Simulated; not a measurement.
# BiNaSe2, PBE: a self-consistent calculation at fixed positions

Program: an electronic-structure code (development build), plane waves with its own PAW datasets. The cell is a known structure type with other elements put in, at an estimated volume. It was generated, and needn't be a real material.

## Input

Lengths are in Å, energies in eV and positions fractional. Keys for the starting density, mixing and convergence are left out.

```yaml
crystal:
  lattice:
    - [4.070507, 0.0, 0.0]
    - [-2.035253, 3.525166, 0.0]
    - [-2.035253, 1.175052, 7.327278]
  atoms:
    - { symbol: Bi, position: [0.5, 0.5, 0.5] }
    - { symbol: Na, position: [0.0, 0.0, 0.0] }
    - { symbol: Se, position: [0.23852, 0.76148, 0.71556] }
    - { symbol: Se, position: [0.76148, 0.23852, 0.28444] }
kpoints:
  mp_grid: { grid: [5, 5, 3], shift: [0.5, 0.5, 0.5] }
magnetization:
  spin_polarized: false
scf:
  occupations: { method: fermi_dirac }
  lower_state_search: "off"
hamiltonian:
  pseudopotentials: { kind: paw }
  xc: pbe
basis:
  ecutwfc: 420
```

## Result

- Free energy: -24823.7464 eV per cell, -6205.9366 eV per atom (its zero depends on the PAW datasets)
- Energy extrapolated to zero smearing: -24823.7464 eV per cell
- Valence electrons: 56
- k-points at the start of the run: 24
- Spin: not polarised

Electrons near each atom are the smooth valence density's integral over a sphere (radii in Å: Bi 1.40, Na 1.40, Se 1.40). The spheres may overlap, only waves up to 11 Å⁻¹ are summed, and the values aren't ionic charges.

| Atom | Electrons |
|---|---|
| Bi 1 | 12.72 |
| Na 2 | 8.21 |
| Se 3 | 15.05 |
| Se 4 | 15.05 |

Long-wave Fourier components of the smooth valence density, as the integral over the cell of the density times exp(-iG·r), in electrons:

| h k l | d, Å | Re | Im |
|---|---|---|---|
| 0 0 1 | 7.327 | -11.2 | 0.00 |
| 0 0 2 | 3.664 | -5.75 | 0.00 |
| 0 1 0 | 3.481 | -0.30 | 0.00 |
| 1 0 0 | 3.481 | -0.30 | 0.00 |
| 1 -1 -1 | 3.481 | -0.29 | 0.00 |
| 1 0 -1 | 3.357 | -7.47 | 0.00 |
| 1 -1 0 | 3.357 | -7.47 | 0.00 |
| 0 1 1 | 3.357 | -7.47 | 0.00 |
| 1 0 1 | 2.967 | 35.2 | 0.00 |
| 1 -1 -2 | 2.967 | 35.2 | 0.00 |
| 0 1 -1 | 2.967 | 35.2 | 0.00 |
| 0 1 2 | 2.750 | 6.51 | 0.00 |
| 1 0 -2 | 2.750 | 6.51 | 0.00 |
| 1 -1 1 | 2.750 | 6.51 | 0.00 |

This state isn't known to be the ground state.
